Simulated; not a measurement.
# Mn2Au4, PBE with spin-orbit coupling: a self-consistent calculation at fixed positions

Program: an electronic-structure code (development build), plane waves with its own PAW datasets. The cell is strained, with displaced atoms. It was generated, and needn't be a real material.

## Input

Lengths are in Å, energies in eV and positions fractional. Keys for the starting density, mixing and convergence are left out.

```yaml
crystal:
  lattice:
    - [-1.628857, 1.575661, 4.1711]
    - [3.335972, -0.005056, 0.032609]
    - [-0.010111, 6.901824, -0.238483]
  atoms:
    - { symbol: Mn, position: [0.97562, 0.004119, 0.008136] }
    - { symbol: Mn, position: [0.090489, 0.925293, 0.482944] }
    - { symbol: Au, position: [0.66881, 0.361544, 0.377774] }
    - { symbol: Au, position: [0.720391, 0.36977, 0.831298] }
    - { symbol: Au, position: [0.225603, 0.599997, 0.231807] }
    - { symbol: Au, position: [0.264919, 0.504727, 0.659436] }
kpoints:
  mp_grid: { grid: [4, 6, 3], shift: [0.0, 0.5, 0.5] }
magnetization:
  noncollinear: true
  spin_orbit: true
scf:
  occupations: { method: fermi_dirac, width: 0.099 }
hamiltonian:
  pseudopotentials: { kind: paw_fr }
  xc: pbe
basis:
  ecutwfc: 420
```

## Result

- Free energy: -60537.5954 eV per cell, -10089.5992 eV per atom (its zero depends on the PAW datasets)
- Energy extrapolated to zero smearing: -60537.3767 eV per cell
- Valence electrons: 106
- k-points at the start of the run: 36
- Spin: spinor wavefunctions, with every site's spin moment under 0.01 μB

Electrons near each atom are the smooth valence density's integral over a sphere (radii in Å: Mn 1.40, Au 1.40). The spheres may overlap, only waves up to 11 Å⁻¹ are summed, and the values aren't ionic charges.

| Atom | Electrons |
|---|---|
| Mn 1 | 14.33 |
| Mn 2 | 15.57 |
| Au 3 | 18.22 |
| Au 4 | 18.02 |
| Au 5 | 18.33 |
| Au 6 | 18.35 |

Long-wave Fourier components of the smooth valence density, as its integral over the cell times exp(-iG·r), in electrons:

| h k l | d, Å | Re | Im |
|---|---|---|---|
| 0 0 1 | 6.545 | -11.1 | -1.71 |
| 1 0 0 | 4.239 | 13.5 | -6.60 |
| 1 0 1 | 4.226 | 0.23 | 10.0 |
| 0 0 2 | 3.272 | -1.94 | 10.3 |
| 1 0 -1 | 3.131 | 10.9 | 12.8 |
| 0 1 0 | 3.125 | -17.7 | -6.08 |
| 1 0 2 | 3.116 | -14.0 | 0.44 |
| 1 -1 0 | 3.083 | -3.21 | -7.73 |
| 0 1 1 | 2.947 | 15.8 | -5.78 |
| 1 -1 1 | 2.934 | 1.33 | 13.1 |
| 0 1 -1 | 2.707 | -0.33 | 1.33 |
| 1 -1 -1 | 2.664 | 4.73 | 4.11 |
| 1 -1 2 | 2.398 | 48.2 | -19.3 |
| 0 1 2 | 2.394 | 43.7 | 1.09 |

This state isn't known to be the ground state.
